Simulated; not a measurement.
# Pb4Fe3O8Cl, a composed functional: a self-consistent calculation at fixed positions

Program: an electronic-structure code (development build), plane waves with its own PAW datasets. The cell is disordered. It was generated, and needn't be a real material.

## Input

Lengths are in Å, energies in eV and positions fractional. Keys for the starting density, mixing and convergence are left out.

```yaml
crystal:
  lattice:
    - [4.672146, 1.263671, -0.00563]
    - [-0.271767, 7.758585, -0.037428]
    - [-0.028806, 2.175247, 6.937991]
  atoms:
    - { symbol: Pb, position: [0.929784, 0.43648, 0.129453] }
    - { symbol: Pb, position: [0.846516, 0.397615, 0.562048] }
    - { symbol: Pb, position: [0.916734, 0.996095, 0.865439] }
    - { symbol: Pb, position: [0.418612, 0.239644, 0.415209] }
    - { symbol: Fe, position: [0.306738, 0.078829, 0.109458] }
    - { symbol: Fe, position: [0.321878, 0.392624, 0.789079] }
    - { symbol: Fe, position: [0.188874, 0.713389, 0.221072] }
    - { symbol: O, position: [0.398801, 0.912625, 0.443148] }
    - { symbol: O, position: [0.434021, 0.446781, 0.077212] }
    - { symbol: O, position: [0.768256, 0.741829, 0.451841] }
    - { symbol: O, position: [0.701133, 0.927985, 0.597796] }
    - { symbol: O, position: [0.623862, 0.658683, 0.856456] }
    - { symbol: O, position: [0.410119, 0.649508, 0.527756] }
    - { symbol: O, position: [0.283156, 0.797674, 0.706385] }
    - { symbol: O, position: [0.652105, 0.788565, 0.155349] }
    - { symbol: Cl, position: [0.816163, 0.010548, 0.259663] }
kpoints:
  mp_grid: { grid: [4, 3, 3], shift: [0.0, 0.5, 0.5] }
magnetization:
  spin_polarized: false
scf:
  occupations: { method: fermi_dirac }
  lower_state_search: "off"
hamiltonian:
  pseudopotentials: { kind: paw }
  xc:
    exchange: { pbe: { weight: 1.0, kappa: 1.295, mu: 0.115 } }
    correlation: pbe
basis:
  ecutwfc: 420
```

## Result

- Free energy: -65726.5581 eV per cell, -4107.9099 eV per atom (its zero depends on the PAW datasets)
- Energy extrapolated to zero smearing: -65726.0715 eV per cell
- Valence electrons: 159
- k-points at the start of the run: 19
- Spin: not polarised

Electrons near each atom are the smooth valence density's integral over a sphere (radii in Å: Pb 1.40, Fe 1.40, O 0.95, Cl 1.28). The spheres may overlap, only waves up to 11 Å⁻¹ are summed, and the values aren't ionic charges.

| Atom | Electrons |
|---|---|
| Pb 1 | 11.95 |
| Pb 2 | 12.02 |
| Pb 3 | 11.85 |
| Pb 4 | 12.01 |
| Fe 5 | 15.13 |
| Fe 6 | 15.02 |
| Fe 7 | 14.94 |
| O 8 | 5.29 |
| O 9 | 5.41 |
| O 10 | 5.27 |
| O 11 | 5.30 |
| O 12 | 5.21 |
| O 13 | 5.29 |
| O 14 | 5.22 |
| O 15 | 5.32 |
| Cl 16 | 6.19 |

Long-wave Fourier components of the smooth valence density, as its integral over the cell times exp(-iG·r), in electrons:

| h k l | d, Å | Re | Im |
|---|---|---|---|
| 0 1 0 | 7.244 | -2.96 | 3.28 |
| 0 0 1 | 6.948 | 1.44 | -13.8 |
| 0 1 1 | 5.934 | 9.63 | -10.7 |
| 1 0 0 | 4.713 | -10.6 | -14.8 |
| 0 1 -1 | 4.422 | -3.87 | 3.96 |
| 1 1 0 | 4.409 | -6.53 | 3.97 |
| 1 1 1 | 4.070 | -2.27 | 11.0 |
| 1 0 1 | 3.913 | 2.61 | -13.8 |
| 1 0 -1 | 3.889 | 17.2 | -8.31 |
| 0 2 1 | 3.671 | 1.30 | 1.09 |
| 0 2 0 | 3.622 | 3.73 | 16.2 |
| 1 -1 0 | 3.611 | 5.54 | 1.12 |
| 0 1 2 | 3.554 | 4.92 | -3.31 |
| 0 0 2 | 3.474 | -6.05 | -15.2 |

This state isn't known to be the ground state.
